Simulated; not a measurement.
# CuHg2Ti, PBE: a self-consistent calculation at fixed positions

Program: an electronic-structure code (development build), plane waves with its own PAW datasets. The cell is strained, with displaced atoms. It was generated, and needn't be a real material.

## Input

Lengths are in Å, energies in eV and positions fractional. Keys for the starting density, mixing and convergence are left out.

```yaml
crystal:
  lattice:
    - [0.004553, 3.018596, 3.01833]
    - [3.01941, 0.00302, 3.019863]
    - [3.020048, 3.020767, 0.002382]
  atoms:
    - { symbol: Cu, position: [0.510525, 0.482446, 0.515174] }
    - { symbol: Hg, position: [0.729626, 0.7476, 0.780341] }
    - { symbol: Hg, position: [0.013404, 0.994533, 0.99125] }
    - { symbol: Ti, position: [0.246835, 0.244907, 0.249321] }
kpoints:
  mp_grid: { grid: [5, 5, 5], shift: [0.5, 0.5, 0.5] }
magnetization:
  spin_polarized: false
scf:
  occupations: { method: fermi_dirac }
  lower_state_search: "off"
hamiltonian:
  pseudopotentials: { kind: paw }
  xc: pbe
basis:
  ecutwfc: 420
```

## Result

- Free energy: -36748.8300 eV per cell, -9187.2075 eV per atom (its zero depends on the PAW datasets)
- Energy extrapolated to zero smearing: -36748.8012 eV per cell
- Valence electrons: 71
- k-points at the start of the run: 63
- Spin: not polarised

Electrons near each atom are the smooth valence density's integral over a sphere (radii in Å: Cu 1.40, Hg 1.40, Ti 1.40). The spheres may overlap, only waves up to 11 Å⁻¹ are summed, and the values aren't ionic charges.

| Atom | Electrons |
|---|---|
| Cu 1 | 19.02 |
| Hg 2 | 19.23 |
| Hg 3 | 19.26 |
| Ti 4 | 11.32 |

Long-wave Fourier components of the smooth valence density, as its integral over the cell times exp(-iG·r), in electrons:

| h k l | d, Å | Re | Im |
|---|---|---|---|
| 1 1 1 | 3.489 | -2.68 | -4.90 |
| 0 0 1 | 3.485 | 1.17 | 7.74 |
| 0 1 0 | 3.484 | -1.43 | 4.53 |
| 1 0 0 | 3.482 | -3.20 | 5.50 |
| 1 0 1 | 3.018 | 7.09 | -2.13 |
| 1 1 0 | 3.018 | 7.37 | -2.15 |
| 0 1 1 | 3.017 | 7.41 | 3.26 |
| 1 1 2 | 2.136 | 33.8 | -2.92 |
| 1 2 1 | 2.135 | 34.1 | 1.22 |
| 2 1 1 | 2.134 | 34.0 | -0.99 |
| 0 1 -1 | 2.134 | 33.7 | 4.14 |
| 1 0 -1 | 2.132 | 33.6 | 1.91 |
| 1 -1 0 | 2.132 | 33.8 | -2.21 |
| 1 2 2 | 1.821 | -2.11 | 3.17 |

This state isn't known to be the ground state.
